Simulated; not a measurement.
# Rh3Pa, a composed functional: a self-consistent calculation at fixed positions

Program: an electronic-structure code (development build), plane waves with its own PAW datasets. The cell is strained, with displaced atoms. It was generated, and needn't be a real material.

## Input

Lengths are in Å, energies in eV and positions fractional. Keys for the starting density, mixing and convergence are left out.

```yaml
crystal:
  lattice:
    - [4.017097, 0.022312, -0.009576]
    - [0.022312, 4.078443, 0.00605]
    - [-0.009576, 0.00605, 4.086492]
  atoms:
    - { symbol: Rh, position: [0.972865, 0.525969, 0.442375] }
    - { symbol: Rh, position: [0.468425, 0.962406, 0.45763] }
    - { symbol: Rh, position: [0.482277, 0.537306, 0.090297] }
    - { symbol: Pa, position: [0.963326, 0.966588, 0.969007] }
kpoints:
  mp_grid: { grid: [5, 5, 5], shift: [0.0, 0.5, 0.5] }
magnetization:
  spin_polarized: false
scf:
  occupations: { method: fermi_dirac }
  lower_state_search: "off"
hamiltonian:
  pseudopotentials: { kind: paw }
  xc:
    exchange: { pbe: { weight: 1.0, kappa: 0.847, mu: 0.1337 } }
    correlation: lda
basis:
  ecutwfc: 420
```

## Result

- Free energy: -32746.1243 eV per cell, -8186.5311 eV per atom (its zero depends on the PAW datasets)
- Energy extrapolated to zero smearing: -32746.0517 eV per cell
- Valence electrons: 64
- k-points at the start of the run: 63
- Spin: not polarised

Electrons near each atom are the smooth valence density's integral over a sphere (radii in Å: Rh 1.40, Pa 1.40). The spheres may overlap, only waves up to 11 Å⁻¹ are summed, and the values aren't ionic charges.

| Atom | Electrons |
|---|---|
| Rh 1 | 16.65 |
| Rh 2 | 16.66 |
| Rh 3 | 16.80 |
| Pa 4 | 10.03 |

Long-wave Fourier components of the smooth valence density, as its integral over the cell times exp(-iG·r), in electrons:

| h k l | d, Å | Re | Im |
|---|---|---|---|
| 0 0 1 | 4.086 | -6.72 | -13.8 |
| 0 1 0 | 4.078 | -5.82 | 9.83 |
| 1 0 0 | 4.017 | -5.90 | -0.16 |
| 0 1 1 | 2.891 | -2.12 | 6.26 |
| 0 1 -1 | 2.882 | -6.84 | -8.11 |
| 1 1 0 | 2.878 | -5.55 | -3.82 |
| 1 0 -1 | 2.872 | -3.57 | -4.99 |
| 1 0 1 | 2.858 | -4.99 | 5.64 |
| 1 -1 0 | 2.846 | -6.02 | 0.55 |
| 1 1 -1 | 2.354 | 26.3 | 2.72 |
| 1 1 1 | 2.351 | 22.8 | 4.67 |
| 1 -1 -1 | 2.341 | 24.0 | 3.39 |
| 1 -1 1 | 2.329 | 25.0 | 5.94 |
| 0 0 2 | 2.043 | 15.6 | 2.42 |

This state isn't known to be the ground state.
